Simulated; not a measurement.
# MgLiGaAu, r2SCAN: a self-consistent calculation at fixed positions

Program: an electronic-structure code (development build), plane waves with its own PAW datasets. The cell is a known structure type with other elements put in, at an estimated volume, with no exact symmetry. It was generated, and needn't be a real material.

## Input

Lengths are in Å, energies in eV and positions fractional. Keys for the starting density, mixing and convergence are left out.

```yaml
crystal:
  lattice:
    - [0.0409998, 3.09762838, 3.05400477]
    - [3.07952623, 0.05258586, 3.04241872]
    - [3.15460454, 3.16112163, -0.02249345]
  atoms:
    - { symbol: Mg, position: [0.543546, 0.46905, 0.520428] }
    - { symbol: Li, position: [0.810942, 0.800055, 0.691524] }
    - { symbol: Ga, position: [0.083527, 0.970151, 0.940301] }
    - { symbol: Au, position: [0.241639, 0.257463, 0.22993] }
kpoints:
  mp_grid: { grid: [5, 5, 5], shift: [0.0, 0.5, 0.5] }
magnetization:
  spin_polarized: false
scf:
  occupations: { method: fermi_dirac }
  lower_state_search: "off"
hamiltonian:
  pseudopotentials: { kind: paw }
  xc: r2scan
basis:
  ecutwfc: 500
```

## Result

- Free energy: -19086.6601 eV per cell, -4771.6650 eV per atom (its zero depends on the PAW datasets)
- Energy extrapolated to zero smearing: -19086.6438 eV per cell
- Valence electrons: 45
- k-points at the start of the run: 63
- Spin: not polarised

Electrons near each atom are the smooth valence density's integral over a sphere (radii in Å: Mg 1.40, Li 1.40, Ga 1.40, Au 1.40). The spheres may overlap, only waves up to 11 Å⁻¹ are summed, and the values aren't ionic charges.

| Atom | Electrons |
|---|---|
| Mg 1 | 9.27 |
| Li 2 | 3.04 |
| Ga 3 | 12.24 |
| Au 4 | 18.17 |

Long-wave Fourier components of the smooth valence density, as its integral over the cell times exp(-iG·r), in electrons:

| h k l | d, Å | Re | Im |
|---|---|---|---|
| 0 0 1 | 3.625 | 2.64 | -6.86 |
| 1 1 1 | 3.590 | -0.01 | 13.4 |
| 1 0 0 | 3.528 | 2.73 | -14.3 |
| 0 1 0 | 3.510 | 2.26 | -11.0 |
| 1 0 1 | 3.101 | 2.03 | -6.35 |
| 0 1 1 | 3.095 | 1.11 | 4.39 |
| 1 1 0 | 3.059 | 2.48 | -2.47 |
| 1 1 2 | 2.233 | 22.2 | 3.15 |
| 1 0 -1 | 2.188 | 19.7 | -8.29 |
| 0 1 -1 | 2.182 | 22.0 | -1.81 |
| 2 1 1 | 2.175 | 20.8 | -5.78 |
| 1 2 1 | 2.164 | 22.2 | 1.31 |
| 1 -1 0 | 2.151 | 20.2 | -6.80 |
| 1 0 2 | 1.891 | 0.23 | 8.94 |

This state isn't known to be the ground state.
